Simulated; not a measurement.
# Zn12F23, r2SCAN: a self-consistent calculation at fixed positions

Program: an electronic-structure code (development build), plane waves with its own PAW datasets. The cell is a crystal's, with a point defect. It was generated, and needn't be a real material.

## Input

Lengths are in Å, energies in eV and positions fractional. Keys for the starting density, mixing and convergence are left out.

```yaml
crystal:
  lattice:
    - [4.73314284, 4.73314284, 0.0]
    - [-4.73314284, 4.73314284, 0.0]
    - [0.0, 0.0, 9.37162282]
  atoms:
    - { symbol: Zn, position: [0.0, 0.0, 0.0], spin: 0.3333 }
    - { symbol: Zn, position: [0.0, 0.0, 0.333333333] }
    - { symbol: Zn, position: [0.0, 0.0, 0.666666667], spin: 0.3333 }
    - { symbol: Zn, position: [0.5, 0.5, 0.0] }
    - { symbol: Zn, position: [0.5, 0.5, 0.333333333] }
    - { symbol: Zn, position: [0.5, 0.5, 0.666666667] }
    - { symbol: Zn, position: [0.5, 0.0, 0.166666667] }
    - { symbol: Zn, position: [0.5, 0.0, 0.5] }
    - { symbol: Zn, position: [0.5, 0.0, 0.833333333] }
    - { symbol: Zn, position: [0.0, 0.5, 0.166666667] }
    - { symbol: Zn, position: [0.0, 0.5, 0.5] }
    - { symbol: Zn, position: [0.0, 0.5, 0.833333333], spin: 0.3333 }
    - { symbol: F, position: [0.304, 0.0, 0.0] }
    - { symbol: F, position: [0.304, 0.0, 0.333333333] }
    - { symbol: F, position: [0.304, 0.0, 0.666666667] }
    - { symbol: F, position: [0.804, 0.5, 0.0] }
    - { symbol: F, position: [0.804, 0.5, 0.333333333] }
    - { symbol: F, position: [0.804, 0.5, 0.666666667] }
    - { symbol: F, position: [0.696, 0.0, 0.0] }
    - { symbol: F, position: [0.696, 0.0, 0.333333333] }
    - { symbol: F, position: [0.696, 0.0, 0.666666667] }
    - { symbol: F, position: [0.196, 0.5, 0.0] }
    - { symbol: F, position: [0.196, 0.5, 0.333333333] }
    - { symbol: F, position: [0.196, 0.5, 0.666666667] }
    - { symbol: F, position: [0.5, 0.696, 0.166666667] }
    - { symbol: F, position: [0.5, 0.696, 0.5] }
    - { symbol: F, position: [0.5, 0.696, 0.833333333] }
    - { symbol: F, position: [0.0, 0.196, 0.166666667] }
    - { symbol: F, position: [0.0, 0.196, 0.5] }
    - { symbol: F, position: [0.0, 0.196, 0.833333333] }
    - { symbol: F, position: [0.5, 0.304, 0.166666667] }
    - { symbol: F, position: [0.5, 0.304, 0.5] }
    - { symbol: F, position: [0.5, 0.304, 0.833333333] }
    - { symbol: F, position: [0.0, 0.804, 0.166666667] }
    - { symbol: F, position: [0.0, 0.804, 0.5] }
kpoints:
  mp_grid: { grid: [3, 3, 2], shift: [0.0, 0.0, 0.5] }
magnetization:
  spin_polarized: true
scf:
  occupations: { method: gaussian, width: 0.0216 }
hamiltonian:
  pseudopotentials: { kind: paw }
  xc: r2scan
basis:
  ecutwfc: 500
```

## Result

- Free energy: -58553.1410 eV per cell, -1672.9469 eV per atom (its zero depends on the PAW datasets)
- Energy extrapolated to zero smearing: -58553.1410 eV per cell
- Valence electrons: 305
- k-points at the start of the run: 4
- Spin: collinear

Electrons near each atom are the smooth valence density's integral over a sphere (radii in Å: Zn 1.40, F 0.96). The spheres may overlap, only waves up to 11 Å⁻¹ are summed, and the values aren't ionic charges. The spin moments are the program's own, from other spheres that don't overlap.

| Atom | Electrons | Spin moment, μB |
|---|---|---|
| Zn 1 | 11.39 | 0.04 |
| Zn 2 | 11.53 | 0.00 |
| Zn 3 | 11.39 | 0.04 |
| Zn 4 | 11.53 | 0.00 |
| Zn 5 | 11.53 | 0.00 |
| Zn 6 | 11.53 | 0.00 |
| Zn 7 | 11.53 | 0.00 |
| Zn 8 | 11.53 | 0.00 |
| Zn 9 | 11.53 | 0.00 |
| Zn 10 | 11.53 | 0.00 |
| Zn 11 | 11.53 | 0.00 |
| Zn 12 | 11.38 | 0.03 |
| F 13 | 6.77 | 0.01 |
| F 14 | 6.77 | 0.00 |
| F 15 | 6.77 | 0.01 |
| F 16 | 6.77 | 0.01 |
| F 17 | 6.77 | 0.00 |
| F 18 | 6.77 | 0.01 |
| F 19 | 6.77 | 0.01 |
| F 20 | 6.77 | 0.00 |
| F 21 | 6.77 | 0.01 |
| F 22 | 6.77 | 0.01 |
| F 23 | 6.77 | 0.00 |
| F 24 | 6.77 | 0.01 |
| F 25 | 6.77 | 0.00 |
| F 26 | 6.77 | 0.00 |
| F 27 | 6.77 | 0.01 |
| F 28 | 6.77 | 0.00 |
| F 29 | 6.77 | 0.00 |
| F 30 | 6.76 | 0.03 |
| F 31 | 6.77 | 0.00 |
| F 32 | 6.77 | 0.00 |
| F 33 | 6.77 | 0.00 |
| F 34 | 6.77 | 0.01 |
| F 35 | 6.77 | 0.01 |

Long-wave Fourier components of the smooth valence density, as its integral over the cell times exp(-iG·r), in electrons:

| h k l | d, Å | Re | Im |
|---|---|---|---|
| 0 0 1 | 9.372 | -3.42 | -5.93 |
| 0 1 0 | 6.694 | -2.21 | -6.28 |
| 1 0 0 | 6.694 | -6.68 | 0.00 |
| 0 1 1 | 5.447 | 4.24 | -4.93 |
| 0 1 -1 | 5.447 | -6.38 | -1.21 |
| 1 0 1 | 5.447 | -3.25 | -5.64 |
| 1 0 -1 | 5.447 | -3.25 | 5.64 |
| 1 1 0 | 4.733 | -2.10 | -5.97 |
| 1 -1 0 | 4.733 | -2.10 | 5.97 |
| 0 0 2 | 4.686 | 3.16 | -5.48 |
| 1 1 1 | 4.225 | 4.02 | -4.67 |
| 1 1 -1 | 4.225 | -6.06 | -1.14 |
| 1 -1 1 | 4.225 | -6.06 | 1.14 |
| 1 -1 -1 | 4.225 | 4.02 | 4.67 |

This state isn't known to be the ground state.
